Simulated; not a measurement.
# Sr2Si2Cd2Se8, r2SCAN: a self-consistent calculation at fixed positions

Program: an electronic-structure code (development build), plane waves with its own PAW datasets. The cell is a known structure type with other elements put in, then strained and with its atoms displaced. It was generated, and needn't be a real material.

## Input

Lengths are in Å, energies in eV and positions fractional. Keys for the starting density, mixing and convergence are left out.

```yaml
crystal:
  lattice:
    - [-10.878077, -0.000242, 0.001204]
    - [-0.000489, -5.39239, 3.332555]
    - [-0.000249, 5.388238, 3.325834]
  atoms:
    - { symbol: Sr, position: [0.99534, 0.226664, 0.246368] }
    - { symbol: Sr, position: [0.47863, 0.284805, 0.28032] }
    - { symbol: Si, position: [0.737536, 0.48542, 0.938681] }
    - { symbol: Si, position: [0.271909, 0.972634, 0.54995] }
    - { symbol: Cd, position: [0.750935, 0.840069, 0.515918] }
    - { symbol: Cd, position: [0.271435, 0.523913, 0.859026] }
    - { symbol: Se, position: [0.94654, 0.76781, 0.221615] }
    - { symbol: Se, position: [0.058609, 0.238744, 0.743467] }
    - { symbol: Se, position: [0.599402, 0.755565, 0.18257] }
    - { symbol: Se, position: [0.432699, 0.17708, 0.699552] }
    - { symbol: Se, position: [0.764148, 0.097761, 0.922966] }
    - { symbol: Se, position: [0.249947, 0.994691, 0.124481] }
    - { symbol: Se, position: [0.758373, 0.383565, 0.532856] }
    - { symbol: Se, position: [0.247963, 0.540523, 0.449617] }
kpoints:
  mp_grid: { grid: [2, 3, 3], shift: [0.0, 0.0, 0.5] }
magnetization:
  spin_polarized: false
scf:
  occupations: { method: fermi_dirac }
  lower_state_search: "off"
hamiltonian:
  pseudopotentials: { kind: paw }
  xc: r2scan
basis:
  ecutwfc: 500
```

## Result

- Free energy: -68761.2404 eV per cell, -4911.5172 eV per atom (its zero depends on the PAW datasets)
- Energy extrapolated to zero smearing: -68761.2393 eV per cell
- Valence electrons: 196
- k-points at the start of the run: 10
- Spin: not polarised

Electrons near each atom are the smooth valence density's integral over a sphere (radii in Å: Sr 1.40, Si 1.40, Cd 1.40, Se 1.40). The spheres may overlap, only waves up to 11 Å⁻¹ are summed, and the values aren't ionic charges.

| Atom | Electrons |
|---|---|
| Sr 1 | 8.02 |
| Sr 2 | 7.99 |
| Si 3 | 3.17 |
| Si 4 | 3.17 |
| Cd 5 | 18.82 |
| Cd 6 | 18.67 |
| Se 7 | 14.94 |
| Se 8 | 14.87 |
| Se 9 | 15.14 |
| Se 10 | 15.25 |
| Se 11 | 15.16 |
| Se 12 | 15.00 |
| Se 13 | 15.06 |
| Se 14 | 15.04 |

Long-wave Fourier components of the smooth valence density, as its integral over the cell times exp(-iG·r), in electrons:

| h k l | d, Å | Re | Im |
|---|---|---|---|
| 1 0 0 | 10.878 | 1.80 | 1.39 |
| 0 1 0 | 5.668 | 2.45 | -9.36 |
| 0 0 1 | 5.662 | -9.06 | -2.10 |
| 2 0 0 | 5.439 | -45.3 | 7.61 |
| 0 1 -1 | 5.390 | -24.5 | 9.07 |
| 1 1 0 | 5.027 | -12.1 | 18.5 |
| 1 -1 0 | 5.026 | 14.9 | 21.2 |
| 1 0 1 | 5.023 | 10.8 | -18.1 |
| 1 0 -1 | 5.022 | -7.99 | -11.7 |
| 1 1 -1 | 4.830 | 25.2 | -8.89 |
| 1 -1 1 | 4.830 | -25.7 | -6.28 |
| 2 1 0 | 3.925 | 18.0 | -16.4 |
| 2 -1 0 | 3.924 | 3.13 | 19.7 |
| 2 0 1 | 3.923 | 3.46 | -21.3 |

This state isn't known to be the ground state.
